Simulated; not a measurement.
# CuO2Ca2Br2, LDA with spin-orbit coupling: a self-consistent calculation at fixed positions

Program: an electronic-structure code (development build), plane waves with its own PAW datasets. The cell is strained, with displaced atoms. It was generated, and needn't be a real material.

## Input

Lengths are in Å, energies in eV and positions fractional. Keys for the starting density, mixing and convergence are left out.

```yaml
crystal:
  lattice:
    - [0.01415, 3.777975, 0.035988]
    - [3.962666, 0.01415, -0.028334]
    - [2.051526, 1.815896, -8.55106]
  atoms:
    - { symbol: Cu, position: [0.922853, 0.061372, 0.997206], spin: 1, spin_axis: [0.22847, 0.20223, -0.95231] }
    - { symbol: O, position: [0.500037, 0.982964, 0.00062] }
    - { symbol: O, position: [0.015762, 0.466874, 0.006973] }
    - { symbol: Ca, position: [0.367102, 0.438846, 0.158568] }
    - { symbol: Ca, position: [0.566309, 0.578341, 0.819205] }
    - { symbol: Br, position: [0.190777, 0.167337, 0.672141] }
    - { symbol: Br, position: [0.826773, 0.840428, 0.332959] }
kpoints:
  mp_grid: { grid: [5, 5, 2], shift: [0.0, 0.0, 0.0] }
magnetization:
  noncollinear: true
  spin_orbit: true
scf:
  occupations: { method: fermi_dirac }
hamiltonian:
  pseudopotentials: { kind: paw_fr }
  xc: lda
basis:
  ecutwfc: 420
```

## Result

- Free energy: -16607.2014 eV per cell, -2372.4573 eV per atom (its zero depends on the PAW datasets)
- Energy extrapolated to zero smearing: -16607.1665 eV per cell
- Valence electrons: 65
- k-points at the start of the run: 50
- Spin: spinor wavefunctions, with every site's spin moment under 0.01 μB

Electrons near each atom are the smooth valence density's integral over a sphere (radii in Å: Cu 1.40, O 0.95, Ca 1.40, Br 1.40). The spheres may overlap, only waves up to 11 Å⁻¹ are summed, and the values aren't ionic charges.

| Atom | Electrons |
|---|---|
| Cu 1 | 20.36 |
| O 2 | 5.81 |
| O 3 | 5.79 |
| Ca 4 | 8.74 |
| Ca 5 | 8.54 |
| Br 6 | 6.10 |
| Br 7 | 6.07 |

Long-wave Fourier components of the smooth valence density, as its integral over the cell times exp(-iG·r), in electrons:

| h k l | d, Å | Re | Im |
|---|---|---|---|
| 0 0 1 | 8.553 | 32.5 | 0.69 |
| 0 0 2 | 4.277 | 14.6 | -0.79 |
| 0 1 1 | 3.873 | 8.14 | -6.36 |
| 0 1 0 | 3.848 | 6.93 | -5.93 |
| 1 0 0 | 3.703 | 6.74 | 4.38 |
| 1 0 1 | 3.674 | 6.99 | 3.22 |
| 0 1 2 | 3.276 | 8.77 | -4.69 |
| 0 1 -1 | 3.232 | 6.37 | -6.38 |
| 1 0 -1 | 3.177 | 8.20 | 6.82 |
| 1 0 2 | 3.122 | 5.81 | 6.79 |
| 0 0 3 | 2.851 | 17.2 | -2.38 |
| 1 1 1 | 2.744 | 20.1 | 2.78 |
| 1 -1 0 | 2.724 | 15.1 | 14.8 |
| 1 1 0 | 2.616 | 7.81 | 1.41 |

This state isn't known to be the ground state.
